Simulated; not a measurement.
# V2Ir2, a composed functional: a self-consistent calculation at fixed positions

Program: an electronic-structure code (development build), plane waves with its own PAW datasets. The cell is a known structure type with other elements put in, at an estimated volume. It was generated, and needn't be a real material.

## Input

Lengths are in Å, energies in eV and positions fractional. Keys for the starting density, mixing and convergence are left out.

```yaml
crystal:
  lattice:
    - [3.365279, 0.0, 0.0]
    - [-1.682639, 2.914417, 0.0]
    - [0.0, 0.0, 4.690995]
  atoms:
    - { symbol: V, position: [0.3333, 0.6667, 0.25] }
    - { symbol: V, position: [0.6666, 0.3333, 0.75] }
    - { symbol: Ir, position: [0.0, 0.0, 0.0] }
    - { symbol: Ir, position: [0.0, 0.0, 0.5] }
kpoints:
  mp_grid: { grid: [6, 6, 4], shift: [0.0, 0.0, 0.5] }
magnetization:
  spin_polarized: false
scf:
  occupations: { method: methfessel_paxton, width: 0.1443 }
  lower_state_search: "off"
hamiltonian:
  pseudopotentials: { kind: paw }
  xc:
    exchange: { pbe: { weight: 1.0, kappa: 0.716, mu: 0.1179 } }
    correlation: lda
basis:
  ecutwfc: 420
```

## Result

- Free energy: -29526.2138 eV per cell, -7381.5534 eV per atom (its zero depends on the PAW datasets)
- Energy extrapolated to zero smearing: -29526.2131 eV per cell
- Valence electrons: 60
- k-points at the start of the run: 26
- Spin: not polarised

Electrons near each atom are the smooth valence density's integral over a sphere (radii in Å: V 1.40, Ir 1.40). The spheres may overlap, only waves up to 11 Å⁻¹ are summed, and the values aren't ionic charges.

| Atom | Electrons |
|---|---|
| V 1 | 14.07 |
| V 2 | 14.07 |
| Ir 3 | 17.51 |
| Ir 4 | 17.51 |

Long-wave Fourier components of the smooth valence density, as its integral over the cell times exp(-iG·r), in electrons:

| h k l | d, Å | Re | Im |
|---|---|---|---|
| 1 0 0 | 2.914 | 11.2 | 0.00 |
| 1 -1 0 | 2.914 | 11.2 | 0.00 |
| 0 1 0 | 2.914 | 11.2 | 0.00 |
| 1 0 1 | 2.476 | -12.5 | 0.00 |
| 1 0 -1 | 2.476 | 12.5 | 0.00 |
| 1 -1 1 | 2.476 | 12.5 | 0.00 |
| 1 -1 -1 | 2.476 | -12.5 | 0.00 |
| 0 1 1 | 2.476 | 12.5 | 0.00 |
| 0 1 -1 | 2.476 | -12.5 | 0.00 |
| 0 0 2 | 2.345 | 1.28 | 0.00 |
| 1 0 2 | 1.827 | 14.6 | 0.00 |
| 1 0 -2 | 1.827 | 14.6 | 0.00 |
| 1 -1 2 | 1.827 | 14.6 | 0.00 |
| 1 -1 -2 | 1.827 | 14.6 | 0.00 |

This state isn't known to be the ground state.
